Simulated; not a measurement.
# Zn6Nd2Ge3, LDA: a self-consistent calculation at fixed positions

Program: an electronic-structure code (development build), plane waves with its own PAW datasets. The cell is a slab in vacuum. It was generated, and needn't be a real material.

## Input

Lengths are in Å, energies in eV and positions fractional. Keys for the starting density, mixing and convergence are left out.

```yaml
crystal:
  lattice:
    - [4.203455, 0.0, 0.0]
    - [0.36798, -7.716176, 0.0]
    - [0.0, 0.0, 15.952278]
  atoms:
    - { symbol: Zn, position: [0.019741, 0.969739, 0.037185] }
    - { symbol: Zn, position: [0.985043, 0.516051, 0.297437] }
    - { symbol: Zn, position: [0.996808, 0.814634, 0.392884] }
    - { symbol: Nd, position: [0.981735, 0.551455, 0.092808] }
    - { symbol: Nd, position: [0.968148, 0.07768, 0.245057] }
    - { symbol: Ge, position: [0.446494, 0.877916, 0.121352] }
    - { symbol: Ge, position: [0.488495, 0.423397, 0.224234] }
    - { symbol: Ge, position: [0.430497, 0.992244, 0.390141] }
    - { symbol: Zn, position: [0.503749, 0.73449, 0.265723] }
    - { symbol: Zn, position: [0.49828, 0.197603, 0.080195] }
    - { symbol: Zn, position: [0.442886, 0.329524, 0.389574] }
kpoints:
  mp_grid: { grid: [4, 3, 1], shift: [0.5, 0.0, 0.0] }
magnetization:
  spin_polarized: false
scf:
  occupations: { method: methfessel_paxton, width: 0.0169 }
  lower_state_search: "off"
hamiltonian:
  pseudopotentials: { kind: paw }
  xc: lda
basis:
  ecutwfc: 420
```

## Result

- Free energy: -46406.0561 eV per cell, -4218.7324 eV per atom (its zero depends on the PAW datasets)
- Energy extrapolated to zero smearing: -46406.0550 eV per cell
- Valence electrons: 142
- k-points at the start of the run: 6
- Spin: not polarised

Electrons near each atom are the smooth valence density's integral over a sphere (radii in Å: Zn 1.40, Nd 1.40, Ge 1.40). The spheres may overlap, only waves up to 11 Å⁻¹ are summed, and the values aren't ionic charges.

| Atom | Electrons |
|---|---|
| Zn 1 | 11.13 |
| Zn 2 | 11.31 |
| Zn 3 | 11.17 |
| Nd 4 | 11.45 |
| Nd 5 | 11.46 |
| Ge 6 | 13.01 |
| Ge 7 | 13.03 |
| Ge 8 | 12.92 |
| Zn 9 | 11.27 |
| Zn 10 | 11.09 |
| Zn 11 | 10.98 |

Long-wave Fourier components of the smooth valence density, as its integral over the cell times exp(-iG·r), in electrons:

| h k l | d, Å | Re | Im |
|---|---|---|---|
| 0 0 1 | 15.952 | 12.1 | -99.3 |
| 0 0 2 | 7.976 | -16.6 | -0.54 |
| 0 1 0 | 7.716 | 11.7 | 6.07 |
| 0 1 1 | 6.946 | 8.58 | -0.65 |
| 0 1 -1 | 6.946 | -1.13 | -1.58 |
| 0 1 2 | 5.546 | 19.1 | -1.16 |
| 0 1 -2 | 5.546 | 22.3 | -3.04 |
| 0 0 3 | 5.317 | 18.8 | -28.4 |
| 0 1 3 | 4.378 | 5.76 | -22.8 |
| 0 1 -3 | 4.378 | 3.90 | 25.9 |
| 1 0 0 | 4.199 | -14.1 | -9.96 |
| 1 0 1 | 4.060 | -1.20 | 16.6 |
| 1 0 -1 | 4.060 | 9.53 | -11.3 |
| 0 0 4 | 3.988 | -13.8 | -17.1 |

This state isn't known to be the ground state.
